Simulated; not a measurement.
# O8Zn2Ag4Ge2, r2SCAN: a self-consistent calculation at fixed positions

Program: an electronic-structure code (development build), plane waves with its own PAW datasets. The cell matches entry 1509810 of the Crystallography Open Database, at 1.016 times its volume per atom.

## Input

Lengths are in Å, energies in eV and positions fractional. Keys for the starting density, mixing and convergence are left out.

```yaml
crystal:
  lattice:
    - [7.163761, 0.0, 0.0]
    - [0.0, 5.639197, 0.0]
    - [0.023737, 0.0, 5.529258]
  atoms:
    - { symbol: O, position: [0.265, 0.773, 0.337] }
    - { symbol: O, position: [0.765, 0.227, 0.837] }
    - { symbol: Zn, position: [0.014, 0.189, 0.004] }
    - { symbol: Zn, position: [0.514, 0.811, 0.504] }
    - { symbol: O, position: [0.737, 0.647, 0.427] }
    - { symbol: O, position: [0.237, 0.353, 0.927] }
    - { symbol: O, position: [0.537, 0.109, 0.391] }
    - { symbol: O, position: [0.037, 0.891, 0.891] }
    - { symbol: Ag, position: [0.75, 0.698, 0.0] }
    - { symbol: Ag, position: [0.25, 0.302, 0.5] }
    - { symbol: Ge, position: [0.261, 0.684, 0.001] }
    - { symbol: Ge, position: [0.761, 0.316, 0.501] }
    - { symbol: O, position: [0.927, 0.167, 0.334] }
    - { symbol: O, position: [0.427, 0.833, 0.834] }
    - { symbol: Ag, position: [0.501, 0.199, 0.012] }
    - { symbol: Ag, position: [0.001, 0.801, 0.512] }
kpoints:
  mp_grid: { grid: [3, 3, 3], shift: [0.5, 0.5, 0.5] }
magnetization:
  spin_polarized: false
scf:
  occupations: { method: fermi_dirac }
  lower_state_search: "off"
hamiltonian:
  pseudopotentials: { kind: paw }
  xc: r2scan
basis:
  ecutwfc: 500
```

## Result

- Free energy: -50214.9722 eV per cell, -3138.4358 eV per atom (its zero depends on the PAW datasets)
- Energy extrapolated to zero smearing: -50214.9635 eV per cell
- Valence electrons: 176
- k-points at the start of the run: 10
- Spin: not polarised

Electrons near each atom are the smooth valence density's integral over a sphere (radii in Å: O 0.95, Zn 1.40, Ag 1.40, Ge 1.40). The spheres may overlap, only waves up to 11 Å⁻¹ are summed, and the values aren't ionic charges.

| Atom | Electrons |
|---|---|
| O 1 | 5.64 |
| O 2 | 5.64 |
| Zn 3 | 12.20 |
| Zn 4 | 12.20 |
| O 5 | 5.69 |
| O 6 | 5.69 |
| O 7 | 5.69 |
| O 8 | 5.69 |
| Ag 9 | 17.83 |
| Ag 10 | 17.83 |
| Ge 11 | 13.78 |
| Ge 12 | 13.78 |
| O 13 | 5.77 |
| O 14 | 5.77 |
| Ag 15 | 18.18 |
| Ag 16 | 18.18 |

Long-wave Fourier components of the smooth valence density, as its integral over the cell times exp(-iG·r), in electrons:

| h k l | d, Å | Re | Im |
|---|---|---|---|
| 0 1 0 | 5.639 | 7.18 | 0.00 |
| 1 1 0 | 4.431 | -2.55 | 6.48 |
| 1 -1 0 | 4.431 | 2.55 | -6.48 |
| 1 0 1 | 4.386 | -7.24 | 0.25 |
| 1 0 -1 | 4.368 | -9.38 | -2.56 |
| 0 1 1 | 3.948 | -1.98 | -0.95 |
| 0 1 -1 | 3.948 | 1.98 | -0.95 |
| 2 0 0 | 3.582 | -7.02 | 2.96 |
| 1 1 1 | 3.462 | 0.98 | 3.47 |
| 1 -1 1 | 3.462 | 0.98 | 3.47 |
| 1 1 -1 | 3.453 | 2.47 | 0.93 |
| 1 -1 -1 | 3.453 | 2.47 | 0.93 |
| 2 1 0 | 3.023 | 43.1 | -0.67 |
| 2 -1 0 | 3.023 | 43.1 | -0.67 |

This state isn't known to be the ground state.
